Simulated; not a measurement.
# DyCs2Se6Zn2, a composed functional: a self-consistent calculation at fixed positions

Program: an electronic-structure code (development build), plane waves with its own PAW datasets. The cell is a crystal's, with a point defect. It was generated, and needn't be a real material.

## Input

Lengths are in Å, energies in eV and positions fractional. Keys for the starting density, mixing and convergence are left out.

```yaml
crystal:
  lattice:
    - [4.188452, 0.048832, -0.073476]
    - [2.000973, -7.953313, -0.122869]
    - [0.194182, -0.119197, -11.097087]
  atoms:
    - { symbol: Dy, position: [0.989882, 0.998753, 0.989332] }
    - { symbol: Cs, position: [0.755992, 0.523178, 0.75419] }
    - { symbol: Cs, position: [0.259496, 0.518895, 0.241304] }
    - { symbol: Se, position: [0.372264, 0.241762, 0.928708] }
    - { symbol: Se, position: [0.609323, 0.764717, 0.449267] }
    - { symbol: Se, position: [0.61281, 0.750945, 0.05077] }
    - { symbol: Se, position: [0.349129, 0.243293, 0.537619] }
    - { symbol: Se, position: [0.050662, 0.888669, 0.726484] }
    - { symbol: Se, position: [0.92249, 0.10986, 0.253988] }
    - { symbol: Zn, position: [0.453131, 0.06614, 0.778307] }
    - { symbol: Zn, position: [0.5546, 0.89008, 0.247911] }
kpoints:
  mp_grid: { grid: [5, 3, 2], shift: [0.5, 0.5, 0.5] }
magnetization:
  spin_polarized: false
scf:
  occupations: { method: fermi_dirac }
  lower_state_search: standard
hamiltonian:
  pseudopotentials: { kind: paw }
  xc: { exchange: r2scan, correlation: pbesol }
total_charge: 2
basis:
  ecutwfc: 500
```

## Result

- Free energy: -61600.2084 eV per cell, -5600.0189 eV per atom (its zero depends on the PAW datasets)
- Energy extrapolated to zero smearing: -61599.9227 eV per cell
- Valence electrons: 156
- k-points at the start of the run: 15
- Spin: not polarised

Electrons near each atom are the smooth valence density's integral over a sphere (radii in Å: Dy 1.40, Cs 1.40, Se 1.40, Zn 1.40). The spheres may overlap, only waves up to 11 Å⁻¹ are summed, and the values aren't ionic charges.

| Atom | Electrons |
|---|---|
| Dy 1 | 17.58 |
| Cs 2 | 6.67 |
| Cs 3 | 6.68 |
| Se 4 | 15.12 |
| Se 5 | 14.62 |
| Se 6 | 15.01 |
| Se 7 | 14.44 |
| Se 8 | 14.84 |
| Se 9 | 14.73 |
| Zn 10 | 11.27 |
| Zn 11 | 11.09 |

Long-wave Fourier components of the smooth valence density, as its integral over the cell times exp(-iG·r), in electrons:

| h k l | d, Å | Re | Im |
|---|---|---|---|
| 0 0 1 | 11.090 | 18.1 | 1.56 |
| 0 1 0 | 7.975 | 48.4 | 4.81 |
| 0 1 1 | 6.544 | 27.1 | 1.89 |
| 0 1 -1 | 6.408 | 4.36 | -2.95 |
| 0 0 2 | 5.545 | 0.33 | 6.50 |
| 0 1 2 | 4.601 | 0.98 | 1.56 |
| 0 1 -2 | 4.506 | -17.3 | -6.22 |
| 1 0 0 | 4.072 | -15.9 | 0.26 |
| 1 1 0 | 4.025 | -16.9 | -2.21 |
| 0 2 0 | 3.987 | -13.8 | 0.26 |
| 1 0 1 | 3.859 | 27.7 | 5.38 |
| 1 1 1 | 3.833 | -0.98 | -1.99 |
| 1 0 -1 | 3.788 | -8.03 | 0.03 |
| 0 2 1 | 3.779 | 9.42 | -0.05 |

This state isn't known to be the ground state.
